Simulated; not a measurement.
# AuCrS2, r2SCANh: a self-consistent calculation at fixed positions

Program: an electronic-structure code (development build), plane waves with its own PAW datasets. The cell is strained, with displaced atoms. It was generated, and needn't be a real material.

## Input

Lengths are in Å, energies in eV and positions fractional. Keys for the starting density, mixing and convergence are left out.

```yaml
crystal:
  lattice:
    - [1.751204, 3.056808, 0.04603]
    - [-1.739828, 3.05024, 0.026788]
    - [-1.704088, 1.100927, 7.276742]
  atoms:
    - { symbol: Au, position: [0.841059, 0.328178, 0.491494] }
    - { symbol: Cr, position: [0.327908, 0.319864, 0.012426], spin: 3.0 }
    - { symbol: S, position: [0.933296, 0.120628, 0.829706] }
    - { symbol: S, position: [0.718881, 0.552111, 0.18441] }
kpoints:
  mp_grid: { grid: [4, 4, 2], shift: [0, 0, 0] }
magnetization:
  spin_polarized: true
scf:
  occupations: { method: cold, width: 0.1304 }
hamiltonian:
  pseudopotentials: { kind: paw }
  xc: r2scanh
basis:
  ecutwfc: 500
```

## Result

The hybrid ran on the mesh above. Its free energy and density were then corrected to a 6×6×3 mesh, by adding the change that an r2SCAN run showed between the two meshes.

- Free energy: -18358.7543 eV per cell, -4589.6886 eV per atom (its zero depends on the PAW datasets)
- Valence electrons: 45
- k-points at the start of the run: 20
- Spin: collinear
- Total spin moment of the cell: about 3.0 μB

Electrons near each atom are the smooth valence density's integral over a sphere (radii in Å: Au 1.40, Cr 1.40, S 1.32). The spheres may overlap, only waves up to 11 Å⁻¹ are summed, and the values aren't ionic charges. The spin moments are the program's own, from other spheres that don't overlap.

| Atom | Electrons | Spin moment, μB |
|---|---|---|
| Au 1 | 17.87 | -0.01 |
| Cr 2 | 13.42 | 2.75 |
| S 3 | 5.47 | -0.07 |
| S 4 | 5.66 | -0.06 |

Long-wave Fourier components of the smooth valence density, as its integral over the cell times exp(-iG·r), in electrons:

| h k l | d, Å | Re | Im |
|---|---|---|---|
| 0 0 1 | 7.272 | 0.05 | -2.12 |
| 0 0 2 | 3.636 | 19.6 | 0.24 |
| 1 0 0 | 3.015 | 3.85 | 5.28 |
| 1 1 0 | 3.014 | 2.23 | -6.25 |
| 0 1 1 | 2.998 | 2.61 | 5.88 |
| 1 1 1 | 2.958 | -11.6 | 18.6 |
| 0 1 0 | 2.914 | -9.82 | -19.2 |
| 1 0 -1 | 2.908 | -10.8 | -18.5 |
| 1 0 1 | 2.676 | -7.91 | -13.1 |
| 0 1 2 | 2.649 | -6.47 | -13.7 |
| 1 1 -1 | 2.637 | -8.06 | 12.6 |
| 1 1 2 | 2.530 | 0.28 | 2.41 |
| 0 1 -1 | 2.484 | 0.57 | -2.30 |
| 1 0 -2 | 2.467 | 2.15 | -3.24 |

This state isn't known to be the ground state. A hybrid can settle in a wrong state on a partly filled d or f shell, so these values are doubtful.
